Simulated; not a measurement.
# ZrO3, PBE: a self-consistent calculation at fixed positions

Program: an electronic-structure code (development build), plane waves with its own PAW datasets. The cell is a crystal's, with a point defect. It was generated, and needn't be a real material.

## Input

Lengths are in Å, energies in eV and positions fractional. Keys for the starting density, mixing and convergence are left out.

```yaml
crystal:
  lattice:
    - [4.025886, -0.072036, -0.017886]
    - [-0.072036, 4.042551, 0.00417]
    - [-0.017886, 0.00417, 4.087606]
  atoms:
    - { symbol: Zr, position: [0.481316, 0.524302, 0.492675] }
    - { symbol: O, position: [0.510957, 0.508282, 0.985887] }
    - { symbol: O, position: [0.016666, 0.497802, 0.496091] }
    - { symbol: O, position: [0.505945, 0.998524, 0.505717] }
kpoints:
  mp_grid: { grid: [5, 5, 5], shift: [0.0, 0.5, 0.0] }
magnetization:
  spin_polarized: false
scf:
  occupations: { method: fermi_dirac }
  lower_state_search: "off"
hamiltonian:
  pseudopotentials: { kind: paw }
  xc: pbe
basis:
  ecutwfc: 420
```

## Result

- Free energy: -5885.4762 eV per cell, -1471.3691 eV per atom (its zero depends on the PAW datasets)
- Energy extrapolated to zero smearing: -5885.3749 eV per cell
- Valence electrons: 30
- k-points at the start of the run: 63
- Spin: not polarised

Electrons near each atom are the smooth valence density's integral over a sphere (radii in Å: Zr 1.40, O 0.95). The spheres may overlap, only waves up to 11 Å⁻¹ are summed, and the values aren't ionic charges.

| Atom | Electrons |
|---|---|
| Zr 1 | 10.92 |
| O 2 | 5.55 |
| O 3 | 5.62 |
| O 4 | 5.60 |

Long-wave Fourier components of the smooth valence density, as its integral over the cell times exp(-iG·r), in electrons:

| h k l | d, Å | Re | Im |
|---|---|---|---|
| 0 0 1 | 4.088 | -12.9 | 0.17 |
| 0 1 0 | 4.041 | -12.7 | 1.41 |
| 1 0 0 | 4.024 | -12.7 | -0.90 |
| 1 -1 0 | 2.904 | 1.15 | 2.20 |
| 1 0 -1 | 2.880 | 1.41 | 1.66 |
| 0 1 1 | 2.876 | 1.29 | -0.49 |
| 0 1 -1 | 2.871 | 1.26 | -0.76 |
| 1 0 1 | 2.855 | 1.24 | 0.87 |
| 1 1 0 | 2.802 | 1.21 | -0.19 |
| 1 -1 -1 | 2.376 | 6.66 | -1.94 |
| 1 -1 1 | 2.359 | 6.75 | -1.73 |
| 1 1 -1 | 2.316 | 6.40 | -0.79 |
| 1 1 1 | 2.306 | 6.45 | -0.62 |
| 0 0 2 | 2.044 | 12.6 | 0.80 |

This state isn't known to be the ground state.
